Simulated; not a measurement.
# Pd2Mn6N2, r2SCAN: a self-consistent calculation at fixed positions

Program: an electronic-structure code (development build), plane waves with its own PAW datasets. The cell is strained, with displaced atoms. It was generated, and needn't be a real material.

## Input

Lengths are in Å, energies in eV and positions fractional. Keys for the starting density, mixing and convergence are left out.

```yaml
crystal:
  lattice:
    - [7.938538, -0.015079, -0.003514]
    - [-0.00754, 3.975302, -0.005554]
    - [-0.001757, -0.005554, 3.984395]
  atoms:
    - { symbol: Pd, position: [0.995351, 0.033708, 0.973324] }
    - { symbol: Pd, position: [0.5005, 0.075472, 0.997241] }
    - { symbol: Mn, position: [0.999355, 0.512754, 0.584177] }
    - { symbol: Mn, position: [0.495869, 0.52874, 0.549391] }
    - { symbol: Mn, position: [0.261582, 0.013289, 0.557203] }
    - { symbol: Mn, position: [0.782554, 0.997622, 0.493485] }
    - { symbol: Mn, position: [0.272772, 0.464946, 0.008968] }
    - { symbol: Mn, position: [0.747399, 0.439861, 0.018342] }
    - { symbol: "N", position: [0.224815, 0.450578, 0.496248] }
    - { symbol: "N", position: [0.755863, 0.475248, 0.528586] }
kpoints:
  mp_grid: { grid: [3, 5, 5], shift: [0.5, 0.5, 0.5] }
magnetization:
  spin_polarized: false
scf:
  occupations: { method: fermi_dirac }
  lower_state_search: "off"
hamiltonian:
  pseudopotentials: { kind: paw }
  xc: r2scan
basis:
  ecutwfc: 500
```

## Result

- Free energy: -38159.5874 eV per cell, -3815.9587 eV per atom (its zero depends on the PAW datasets)
- Energy extrapolated to zero smearing: -38159.3200 eV per cell
- Valence electrons: 136
- k-points at the start of the run: 38
- Spin: not polarised

Electrons near each atom are the smooth valence density's integral over a sphere (radii in Å: Pd 1.40, Mn 1.40, N 1.02). The spheres may overlap, only waves up to 11 Å⁻¹ are summed, and the values aren't ionic charges.

| Atom | Electrons |
|---|---|
| Pd 1 | 17.44 |
| Pd 2 | 17.45 |
| Mn 3 | 15.15 |
| Mn 4 | 14.56 |
| Mn 5 | 14.97 |
| Mn 6 | 14.82 |
| Mn 7 | 14.83 |
| Mn 8 | 14.87 |
| N 9 | 5.13 |
| N 10 | 5.07 |

Long-wave Fourier components of the smooth valence density, as its integral over the cell times exp(-iG·r), in electrons:

| h k l | d, Å | Re | Im |
|---|---|---|---|
| 1 0 0 | 7.939 | 0.51 | 0.18 |
| 0 0 1 | 3.984 | -1.16 | 14.6 |
| 0 1 0 | 3.975 | -4.21 | -15.9 |
| 2 0 0 | 3.969 | -2.15 | 10.1 |
| 1 0 -1 | 3.562 | -7.69 | -3.77 |
| 1 -1 0 | 3.560 | 3.34 | -1.70 |
| 1 0 1 | 3.560 | 1.15 | 4.20 |
| 1 1 0 | 3.549 | 3.79 | 3.17 |
| 0 1 -1 | 2.818 | 6.86 | -11.7 |
| 2 -1 0 | 2.814 | 6.08 | 0.51 |
| 2 0 -1 | 2.813 | 9.36 | -10.3 |
| 2 0 1 | 2.811 | 8.14 | 6.17 |
| 0 1 1 | 2.810 | 5.54 | -15.3 |
| 2 1 0 | 2.804 | 6.60 | 6.85 |

This state isn't known to be the ground state.
